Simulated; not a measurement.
# Be2Pd2, PBE: a self-consistent calculation at fixed positions

Program: an electronic-structure code (development build), plane waves with its own PAW datasets. The cell is a crystal's, with a point defect. It was generated, and needn't be a real material.

## Input

Lengths are in Å, energies in eV and positions fractional. Keys for the starting density, mixing and convergence are left out.

```yaml
crystal:
  lattice:
    - [2.793439, 0.002539, -2.786725]
    - [0.002602, 2.791216, 6.3e-05]
    - [2.794028, 0.002665, 2.787315]
  atoms:
    - { symbol: Be, position: [0.960937, 0.026978, 0.058606] }
    - { symbol: Pd, position: [0.470143, 0.925823, 0.507868] }
    - { symbol: Be, position: [0.016389, 0.497528, 0.491781] }
    - { symbol: Pd, position: [0.494093, 0.487975, 0.009047] }
kpoints:
  mp_grid: { grid: [5, 6, 5], shift: [0.5, 0.5, 0.5] }
magnetization:
  spin_polarized: false
scf:
  occupations: { method: fermi_dirac }
  lower_state_search: "off"
hamiltonian:
  pseudopotentials: { kind: paw }
  xc: pbe
basis:
  ecutwfc: 420
```

## Result

- Free energy: -14130.3495 eV per cell, -3532.5874 eV per atom (its zero depends on the PAW datasets)
- Energy extrapolated to zero smearing: -14130.3260 eV per cell
- Valence electrons: 40
- k-points at the start of the run: 75
- Spin: not polarised

Electrons near each atom are the smooth valence density's integral over a sphere (radii in Å: Be 1.31, Pd 1.40). The spheres may overlap, only waves up to 11 Å⁻¹ are summed, and the values aren't ionic charges.

| Atom | Electrons |
|---|---|
| Be 1 | 2.13 |
| Pd 2 | 18.02 |
| Be 3 | 2.21 |
| Pd 4 | 17.99 |

Long-wave Fourier components of the smooth valence density, as its integral over the cell times exp(-iG·r), in electrons:

| h k l | d, Å | Re | Im |
|---|---|---|---|
| 0 0 1 | 3.947 | -0.08 | -0.54 |
| 1 0 0 | 3.946 | -25.5 | -2.97 |
| 1 0 1 | 2.794 | -0.12 | 1.73 |
| 0 1 0 | 2.791 | -1.15 | 4.01 |
| 1 0 -1 | 2.787 | -0.36 | 1.97 |
| 0 1 1 | 2.280 | -16.6 | -3.86 |
| 1 1 0 | 2.280 | 1.78 | -4.34 |
| 0 1 -1 | 2.277 | -16.1 | -5.54 |
| 1 -1 0 | 2.277 | 0.30 | 2.18 |
| 1 1 1 | 1.976 | 13.2 | 4.49 |
| 0 0 2 | 1.973 | 14.4 | -1.55 |
| 2 0 0 | 1.973 | 13.8 | 3.15 |
| 1 -1 1 | 1.973 | 14.0 | -3.00 |
| 1 -1 -1 | 1.972 | 14.2 | -1.49 |

This state isn't known to be the ground state.
